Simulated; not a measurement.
# Pt4Eu2, a composed functional: a self-consistent calculation at fixed positions

Program: an electronic-structure code (development build), plane waves with its own PAW datasets. The cell is a known structure type with other elements put in, at an estimated volume. It was generated, and needn't be a real material.

## Input

Lengths are in Å, energies in eV and positions fractional. Keys for the starting density, mixing and convergence are left out.

```yaml
crystal:
  lattice:
    - [0.0, 3.98384151, 3.98384151]
    - [3.98384151, 0.0, 3.98384151]
    - [3.98384151, 3.98384151, 0.0]
  atoms:
    - { symbol: Pt, position: [0.5, 0.5, 0.5] }
    - { symbol: Pt, position: [0.0, 0.5, 0.5] }
    - { symbol: Pt, position: [0.5, 0.5, 0.0] }
    - { symbol: Pt, position: [0.5, 0.0, 0.5] }
    - { symbol: Eu, position: [0.125, 0.125, 0.125], spin: 4.9 }
    - { symbol: Eu, position: [0.875, 0.875, 0.875], spin: 4.9 }
  symmetry: { detect: false, time_reversal: true }
kpoints:
  mp_grid: { grid: [2, 2, 2], shift: [0, 0, 0] }
magnetization:
  spin_polarized: true
scf:
  occupations: { method: fermi_dirac }
hamiltonian:
  pseudopotentials: { kind: paw }
  xc:
    exchange: pbe
    correlation: pbe
    exx: { coeff: 0.272, omega: 0.105 }
basis:
  ecutwfc: 420
```

## Result

The hybrid ran on the mesh above. Its free energy and density were then corrected to a 4×4×4 mesh, by adding the change that a PBE run showed between the two meshes.

- Free energy: -67645.5172 eV per cell, -11274.2529 eV per atom (its zero depends on the PAW datasets)
- Valence electrons: 106
- k-points at the start of the run: 8
- Spin: collinear
- Total spin moment of the cell: about 13.6 μB

Electrons near each atom are the smooth valence density's integral over a sphere (radii in Å: Pt 1.40, Eu 1.40). The spheres may overlap, only waves up to 11 Å⁻¹ are summed, and the values aren't ionic charges. The spin moments are the program's own, from other spheres that don't overlap.

| Atom | Electrons | Spin moment, μB |
|---|---|---|
| Pt 1 | 16.96 | -0.26 |
| Pt 2 | 16.95 | -0.29 |
| Pt 3 | 16.96 | -0.27 |
| Pt 4 | 16.96 | -0.27 |
| Eu 5 | 14.84 | 7.10 |
| Eu 6 | 14.84 | 7.10 |

Long-wave Fourier components of the smooth valence density, as its integral over the cell times exp(-iG·r), in electrons:

| h k l | d, Å | Re | Im |
|---|---|---|---|
| 0 0 1 | 4.600 | -10.6 | 0.00 |
| 0 1 0 | 4.600 | -10.6 | 0.00 |
| 1 0 0 | 4.600 | -10.6 | 0.00 |
| 1 1 1 | 4.600 | 10.6 | 0.00 |
| 0 1 -1 | 2.817 | 18.4 | 0.00 |
| 1 0 -1 | 2.817 | 18.4 | 0.00 |
| 1 1 2 | 2.817 | -18.3 | 0.00 |
| 1 2 1 | 2.817 | -18.3 | 0.00 |
| 1 -1 0 | 2.817 | 18.4 | 0.00 |
| 2 1 1 | 2.817 | -18.4 | 0.00 |
| 0 1 2 | 2.402 | -28.0 | 0.00 |
| 0 2 1 | 2.402 | -28.0 | 0.00 |
| 1 0 2 | 2.402 | -28.1 | 0.00 |
| 1 1 -1 | 2.402 | 28.0 | 0.00 |

This state isn't known to be the ground state.
